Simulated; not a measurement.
# Ba2YGa6Sb, a composed functional +U: a self-consistent calculation at fixed positions

Program: an electronic-structure code (development build), plane waves with its own PAW datasets. The cell is a known structure type with other elements put in, at an estimated volume. It was generated, and needn't be a real material.

## Input

Lengths are in Å, energies in eV and positions fractional. Keys for the starting density, mixing and convergence are left out.

```yaml
crystal:
  lattice:
    - [0.0, 4.749661, 4.749661]
    - [4.749661, 0.0, 4.749661]
    - [4.749661, 4.749661, 0.0]
  atoms:
    - { symbol: Ba, position: [0.25, 0.25, 0.25] }
    - { symbol: Ba, position: [0.75, 0.75, 0.75] }
    - { symbol: "Y", position: [0.5, 0.5, 0.5] }
    - { symbol: Ga, position: [0.75, 0.25, 0.25] }
    - { symbol: Ga, position: [0.25, 0.75, 0.25] }
    - { symbol: Ga, position: [0.25, 0.75, 0.75] }
    - { symbol: Ga, position: [0.75, 0.25, 0.75] }
    - { symbol: Ga, position: [0.25, 0.25, 0.75] }
    - { symbol: Ga, position: [0.75, 0.75, 0.25] }
    - { symbol: Sb, position: [0.0, 0.0, 0.0] }
kpoints:
  mp_grid: { grid: [4, 4, 4], shift: [0.0, 0.0, 0.0] }
magnetization:
  spin_polarized: false
scf:
  occupations: { method: fermi_dirac }
  lower_state_search: "off"
hamiltonian:
  pseudopotentials: { kind: paw }
  xc:
    exchange: { pbe: { weight: 1.0, kappa: 1.065, mu: 0.1111 } }
    correlation: { pbe: { weight: 1.0, beta: 0.0889 } }
  hubbard:
    projectors: all-electron-ortho-atomic
    sites: [{ species: "Y", l: d, u_eff: 1.93 }]
basis:
  ecutwfc: 420
```

## Result

- Free energy: -44175.4474 eV per cell, -4417.5447 eV per atom (its zero depends on the PAW datasets)
- Energy extrapolated to zero smearing: -44175.3780 eV per cell
- Valence electrons: 124
- k-points at the start of the run: 8
- Spin: not polarised

Electrons near each atom are the smooth valence density's integral over a sphere (radii in Å: Ba 1.40, Y 1.40, Ga 1.40, Sb 1.40). The spheres may overlap, only waves up to 11 Å⁻¹ are summed, and the values aren't ionic charges.

| Atom | Electrons |
|---|---|
| Ba 1 | 7.42 |
| Ba 2 | 7.42 |
| Y 3 | 9.95 |
| Ga 4 | 12.31 |
| Ga 5 | 12.31 |
| Ga 6 | 12.31 |
| Ga 7 | 12.31 |
| Ga 8 | 12.31 |
| Ga 9 | 12.31 |
| Sb 10 | 13.91 |

Eigenvalues of the Hubbard occupation matrices (for one spin):

- Y 3 4d: 0.31 0.31 0.31 0.50 0.50

Long-wave Fourier components of the smooth valence density, as its integral over the cell times exp(-iG·r), in electrons:

| h k l | d, Å | Re | Im |
|---|---|---|---|
| 0 1 0 | 5.484 | 3.71 | 0.00 |
| 1 0 0 | 5.484 | 3.71 | 0.00 |
| 1 1 1 | 5.484 | 3.71 | 0.00 |
| 0 0 1 | 5.484 | 3.71 | 0.00 |
| 0 1 1 | 4.750 | 29.2 | 0.00 |
| 1 0 1 | 4.750 | 29.2 | 0.00 |
| 1 1 0 | 4.750 | 29.2 | 0.00 |
| 0 1 -1 | 3.358 | 4.69 | 0.00 |
| 1 0 -1 | 3.358 | 4.69 | 0.00 |
| 1 1 2 | 3.358 | 4.69 | 0.00 |
| 1 2 1 | 3.358 | 4.69 | 0.00 |
| 1 -1 0 | 3.358 | 4.69 | 0.00 |
| 2 1 1 | 3.358 | 4.69 | 0.00 |
| 0 2 1 | 2.864 | 3.59 | 0.00 |

This state isn't known to be the ground state.
